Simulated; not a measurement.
# Ti2Cl4, r2SCAN with spin-orbit coupling: a self-consistent calculation at fixed positions

Program: an electronic-structure code (development build), plane waves with its own PAW datasets. The cell is a known structure type with other elements put in, at an estimated volume. It was generated, and needn't be a real material.

## Input

Lengths are in Å, energies in eV and positions fractional. Keys for the starting density, mixing and convergence are left out.

```yaml
crystal:
  lattice:
    - [0.0, 3.157306, 3.157306]
    - [6.314612, 0.0, 6.314612]
    - [3.157306, 3.157306, 0.0]
  atoms:
    - { symbol: Ti, position: [0.0, 0.0, 0.0], spin: 1, spin_axis: [0.0, 0.70711, 0.70711] }
    - { symbol: Ti, position: [0.0, 0.5, 0.0], spin: 1, spin_axis: [0.0, 0.70711, 0.70711] }
    - { symbol: Cl, position: [0.25, 0.125, 0.25] }
    - { symbol: Cl, position: [0.25, 0.625, 0.25] }
    - { symbol: Cl, position: [0.75, 0.375, 0.75] }
    - { symbol: Cl, position: [0.75, 0.875, 0.75] }
kpoints:
  mp_grid: { grid: [5, 3, 5], shift: [0.5, 0.0, 0.5] }
magnetization:
  noncollinear: true
  spin_orbit: true
scf:
  occupations: { method: cold, width: 0.0143 }
hamiltonian:
  pseudopotentials: { kind: paw_fr }
  xc: r2scan
basis:
  ecutwfc: 500
```

## Result

- Free energy: -9349.6291 eV per cell, -1558.2715 eV per atom (its zero depends on the PAW datasets)
- Energy extrapolated to zero smearing: -9349.6291 eV per cell
- Valence electrons: 52
- k-points at the start of the run: 38
- Spin: spinor wavefunctions
- Total spin moment of the cell: about (0.0, 2.8, 2.8) μB

Electrons near each atom are the smooth valence density's integral over a sphere (radii in Å: Ti 1.40, Cl 1.28). The spheres may overlap, only waves up to 11 Å⁻¹ are summed, and the values aren't ionic charges. The spin moments are the program's own, under a smooth weight round each atom that overlaps its neighbours', so an atom can show some of a neighbour's spin and they needn't add up to the total.

| Atom | Electrons | Spin moment (x, y, z), μB |
|---|---|---|
| Ti 1 | 10.51 | 0.00, 1.07, 1.07 |
| Ti 2 | 10.51 | 0.00, 1.07, 1.07 |
| Cl 3 | 6.30 | 0.00, 0.01, 0.01 |
| Cl 4 | 6.30 | 0.00, 0.01, 0.01 |
| Cl 5 | 6.30 | 0.00, 0.01, 0.01 |
| Cl 6 | 6.30 | 0.00, 0.01, 0.01 |

Long-wave Fourier components of the smooth valence density, as its integral over the cell times exp(-iG·r), in electrons:

| h k l | d, Å | Re | Im |
|---|---|---|---|
| 0 2 0 | 3.646 | 16.6 | 0.00 |
| 1 0 0 | 3.646 | 16.6 | 0.00 |
| 1 2 1 | 3.646 | 16.6 | 0.00 |
| 0 0 1 | 3.646 | 16.6 | 0.00 |
| 0 2 1 | 3.157 | 0.04 | 0.00 |
| 1 0 1 | 3.157 | 0.04 | 0.00 |
| 1 2 0 | 3.157 | 0.04 | 0.00 |
| 0 2 -1 | 2.233 | 19.1 | 0.00 |
| 1 0 -1 | 2.233 | 19.1 | 0.00 |
| 1 2 2 | 2.233 | 19.1 | 0.00 |
| 1 4 1 | 2.233 | 19.1 | 0.00 |
| 1 -2 0 | 2.233 | 19.1 | 0.00 |
| 2 2 1 | 2.233 | 19.1 | 0.00 |
| 0 2 2 | 1.904 | 9.24 | 0.00 |

This state isn't known to be the ground state.
